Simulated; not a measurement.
# Mn2Se2Ca2, a composed functional: a self-consistent calculation at fixed positions

Program: an electronic-structure code (development build), plane waves with its own PAW datasets. The cell is a known structure type with other elements put in, at an estimated volume. It was generated, and needn't be a real material.

## Input

Lengths are in Å, energies in eV and positions fractional. Keys for the starting density, mixing and convergence are left out.

```yaml
crystal:
  lattice:
    - [4.51872378, 0.0, 0.0]
    - [0.0, 4.51872378, 0.0]
    - [0.0, 0.0, 7.56513389]
  atoms:
    - { symbol: Mn, position: [0.0, 0.0, 0.0] }
    - { symbol: Mn, position: [0.5, 0.5, 0.0] }
    - { symbol: Se, position: [0.0, 0.5, 0.737] }
    - { symbol: Se, position: [0.5, 0.0, 0.263] }
    - { symbol: Ca, position: [0.0, 0.5, 0.168] }
    - { symbol: Ca, position: [0.5, 0.0, 0.832] }
kpoints:
  mp_grid: { grid: [4, 4, 3], shift: [0.0, 0.0, 0.5] }
magnetization:
  spin_polarized: false
scf:
  occupations: { method: gaussian, width: 0.0171 }
  lower_state_search: "off"
hamiltonian:
  pseudopotentials: { kind: paw }
  xc:
    exchange: { pbe: { weight: 1.0, kappa: 0.891, mu: 0.2753 } }
    correlation: pbesol
basis:
  ecutwfc: 420
```

## Result

- Free energy: -22524.3344 eV per cell, -3754.0557 eV per atom (its zero depends on the PAW datasets)
- Energy extrapolated to zero smearing: -22524.3313 eV per cell
- Valence electrons: 82
- k-points at the start of the run: 12
- Spin: not polarised

Electrons near each atom are the smooth valence density's integral over a sphere (radii in Å: Mn 1.40, Se 1.40, Ca 1.40). The spheres may overlap, only waves up to 11 Å⁻¹ are summed, and the values aren't ionic charges.

| Atom | Electrons |
|---|---|
| Mn 1 | 14.37 |
| Mn 2 | 14.37 |
| Se 3 | 14.82 |
| Se 4 | 14.82 |
| Ca 5 | 8.82 |
| Ca 6 | 8.82 |

Long-wave Fourier components of the smooth valence density, as its integral over the cell times exp(-iG·r), in electrons:

| h k l | d, Å | Re | Im |
|---|---|---|---|
| 0 0 1 | 7.565 | 34.5 | 0.00 |
| 0 1 1 | 3.879 | 0.00 | -13.2 |
| 0 1 -1 | 3.879 | 0.00 | 13.2 |
| 1 0 1 | 3.879 | 0.00 | 13.2 |
| 1 0 -1 | 3.879 | 0.00 | -13.2 |
| 0 0 2 | 3.783 | -7.50 | 0.00 |
| 1 1 0 | 3.195 | -12.7 | 0.00 |
| 1 -1 0 | 3.195 | -12.7 | 0.00 |
| 1 1 1 | 2.943 | 16.8 | 0.00 |
| 1 1 -1 | 2.943 | 16.8 | 0.00 |
| 1 -1 1 | 2.943 | 16.8 | 0.00 |
| 1 -1 -1 | 2.943 | 16.8 | 0.00 |
| 0 1 2 | 2.901 | 0.00 | 13.0 |
| 0 1 -2 | 2.901 | 0.00 | -13.0 |

This state isn't known to be the ground state.
